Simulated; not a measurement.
# Ag4La4Mg2, r2SCAN: a self-consistent calculation at fixed positions

Program: an electronic-structure code (development build), plane waves with its own PAW datasets. The cell is a known structure type with other elements put in, then strained and with its atoms displaced. It was generated, and needn't be a real material.

## Input

Lengths are in Å, energies in eV and positions fractional. Keys for the starting density, mixing and convergence are left out.

```yaml
crystal:
  lattice:
    - [8.138893, 0.06562, 0.075995]
    - [0.06562, 8.107722, 0.020851]
    - [0.038023, 0.010432, 4.067211]
  atoms:
    - { symbol: Ag, position: [0.366489, 0.899023, 0.038301] }
    - { symbol: Ag, position: [0.097092, 0.393439, 0.992903] }
    - { symbol: Ag, position: [0.63128, 0.121238, 0.982543] }
    - { symbol: Ag, position: [0.874495, 0.649577, 0.018129] }
    - { symbol: La, position: [0.177062, 0.654247, 0.567903] }
    - { symbol: La, position: [0.322261, 0.192731, 0.524072] }
    - { symbol: La, position: [0.825432, 0.312676, 0.48011] }
    - { symbol: La, position: [0.64441, 0.822918, 0.46516] }
    - { symbol: Mg, position: [0.016359, 0.02098, 0.993479] }
    - { symbol: Mg, position: [0.479651, 0.490591, 0.055625] }
kpoints:
  mp_grid: { grid: [3, 3, 5], shift: [0.0, 0.5, 0.0] }
magnetization:
  spin_polarized: false
scf:
  occupations: { method: fermi_dirac }
  lower_state_search: "off"
hamiltonian:
  pseudopotentials: { kind: paw }
  xc: r2scan
basis:
  ecutwfc: 500
```

## Result

- Free energy: -59329.1906 eV per cell, -5932.9191 eV per atom (its zero depends on the PAW datasets)
- Energy extrapolated to zero smearing: -59329.0468 eV per cell
- Valence electrons: 140
- k-points at the start of the run: 23
- Spin: not polarised

Electrons near each atom are the smooth valence density's integral over a sphere (radii in Å: Ag 1.40, La 1.40, Mg 1.40). The spheres may overlap, only waves up to 11 Å⁻¹ are summed, and the values aren't ionic charges.

| Atom | Electrons |
|---|---|
| Ag 1 | 18.21 |
| Ag 2 | 18.29 |
| Ag 3 | 18.21 |
| Ag 4 | 18.17 |
| La 5 | 8.21 |
| La 6 | 8.19 |
| La 7 | 8.19 |
| La 8 | 8.19 |
| Mg 9 | 8.82 |
| Mg 10 | 8.85 |

Long-wave Fourier components of the smooth valence density, as its integral over the cell times exp(-iG·r), in electrons:

| h k l | d, Å | Re | Im |
|---|---|---|---|
| 1 0 0 | 8.137 | 1.74 | -1.00 |
| 0 1 0 | 8.107 | 1.25 | -1.48 |
| 1 1 0 | 5.790 | -24.3 | 1.21 |
| 1 -1 0 | 5.697 | -24.7 | 1.19 |
| 2 0 0 | 4.069 | 5.61 | 0.33 |
| 0 0 1 | 4.067 | 52.0 | -4.06 |
| 0 2 0 | 4.053 | 5.28 | -2.06 |
| 1 0 1 | 3.665 | 5.93 | 5.18 |
| 2 1 0 | 3.660 | -26.9 | -2.94 |
| 1 2 0 | 3.652 | 21.3 | -12.0 |
| 0 1 1 | 3.642 | 7.00 | 1.32 |
| 0 1 -1 | 3.628 | -1.18 | 0.15 |
| 2 -1 0 | 3.613 | 17.9 | 2.25 |
| 1 0 -1 | 3.611 | 2.55 | -3.94 |

This state isn't known to be the ground state.
